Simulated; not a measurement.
# Co4C4O12, PBE +U: a self-consistent calculation at fixed positions

Program: an electronic-structure code (development build), plane waves with its own PAW datasets. The cell is a known structure type with other elements put in, at an estimated volume. It was generated, and needn't be a real material.

## Input

Lengths are in Å, energies in eV and positions fractional. Keys for the starting density, mixing and convergence are left out.

```yaml
crystal:
  lattice:
    - [0.0, 7.49533847, 0.0]
    - [-2.16371758, 1.24922308, 4.17010813]
    - [2.16371758, 1.24922308, 4.17010813]
  atoms:
    - { symbol: Co, position: [0.0, 0.0, 0.0], spin: 3.0 }
    - { symbol: Co, position: [0.5, 0.5, 0.5], spin: 3.0 }
    - { symbol: Co, position: [0.25, 0.25, 0.25], spin: 3.0 }
    - { symbol: Co, position: [0.75, 0.75, 0.75], spin: 3.0 }
    - { symbol: C, position: [0.375, 0.875, 0.875] }
    - { symbol: C, position: [0.875, 0.375, 0.375] }
    - { symbol: C, position: [0.125, 0.625, 0.625] }
    - { symbol: C, position: [0.625, 0.125, 0.125] }
    - { symbol: O, position: [0.375, 0.586, 0.164] }
    - { symbol: O, position: [0.875, 0.086, 0.664] }
    - { symbol: O, position: [0.0195, 0.5195, 0.2305] }
    - { symbol: O, position: [0.5195, 0.0195, 0.7305] }
    - { symbol: O, position: [0.2305, 0.0195, 0.7305] }
    - { symbol: O, position: [0.7305, 0.5195, 0.2305] }
    - { symbol: O, position: [0.125, 0.914, 0.336] }
    - { symbol: O, position: [0.625, 0.414, 0.836] }
    - { symbol: O, position: [0.4805, 0.9805, 0.2695] }
    - { symbol: O, position: [0.9805, 0.4805, 0.7695] }
    - { symbol: O, position: [0.2695, 0.4805, 0.7695] }
    - { symbol: O, position: [0.7695, 0.9805, 0.2695] }
kpoints:
  mp_grid: { grid: [3, 5, 5], shift: [0.5, 0.5, 0.5] }
magnetization:
  spin_polarized: true
scf:
  occupations: { method: fermi_dirac }
hamiltonian:
  pseudopotentials: { kind: paw }
  xc: pbe
  hubbard:
    projectors: all-electron-ortho-atomic
    sites: [{ species: Co, l: d, u_eff: 2.43 }]
basis:
  ecutwfc: 420
```

## Result

- Free energy: -28296.9381 eV per cell, -1414.8469 eV per atom (its zero depends on the PAW datasets)
- Energy extrapolated to zero smearing: -28296.8976 eV per cell
- Valence electrons: 156
- k-points at the start of the run: 24
- Spin: collinear
- Total spin moment of the cell: about 4.0 μB

Electrons near each atom are the smooth valence density's integral over a sphere (radii in Å: Co 1.39, C 1.06, O 0.95). The spheres may overlap, only waves up to 11 Å⁻¹ are summed, and the values aren't ionic charges. The spin moments are the program's own, from other spheres that don't overlap.

| Atom | Electrons | Spin moment, μB |
|---|---|---|
| Co 1 | 18.50 | 0.86 |
| Co 2 | 18.50 | 0.86 |
| Co 3 | 18.50 | 0.86 |
| Co 4 | 18.50 | 0.86 |
| C 5 | 6.45 | 0.01 |
| C 6 | 6.45 | 0.01 |
| C 7 | 6.45 | 0.01 |
| C 8 | 6.45 | 0.01 |
| O 9 | 6.17 | 0.02 |
| O 10 | 6.17 | 0.02 |
| O 11 | 6.16 | 0.01 |
| O 12 | 6.16 | 0.01 |
| O 13 | 6.16 | 0.01 |
| O 14 | 6.16 | 0.01 |
| O 15 | 6.17 | 0.02 |
| O 16 | 6.17 | 0.02 |
| O 17 | 6.16 | 0.01 |
| O 18 | 6.16 | 0.01 |
| O 19 | 6.16 | 0.01 |
| O 20 | 6.16 | 0.01 |

Long-wave Fourier components of the smooth valence density, as its integral over the cell times exp(-iG·r), in electrons:

| h k l | d, Å | Re | Im |
|---|---|---|---|
| 1 0 1 | 3.590 | -0.04 | 0.00 |
| 1 1 0 | 3.590 | 0.04 | 0.00 |
| 2 1 1 | 3.215 | 33.6 | 0.00 |
| 1 0 -1 | 3.215 | 33.7 | 0.00 |
| 1 -1 0 | 3.215 | 33.7 | 0.00 |
| 2 -1 -1 | 2.401 | 58.2 | 0.00 |
| 1 1 2 | 2.401 | 58.0 | 0.00 |
| 1 2 1 | 2.401 | 58.0 | 0.00 |
| 3 0 1 | 2.164 | 27.9 | 0.00 |
| 3 1 0 | 2.164 | 27.9 | 0.00 |
| 0 1 -1 | 2.164 | 27.7 | 0.00 |
| 0 2 2 | 2.085 | -3.76 | 0.00 |
| 1 -2 -1 | 2.081 | -0.06 | 0.00 |
| 1 -1 -2 | 2.081 | 0.06 | 0.00 |

This state isn't known to be the ground state.
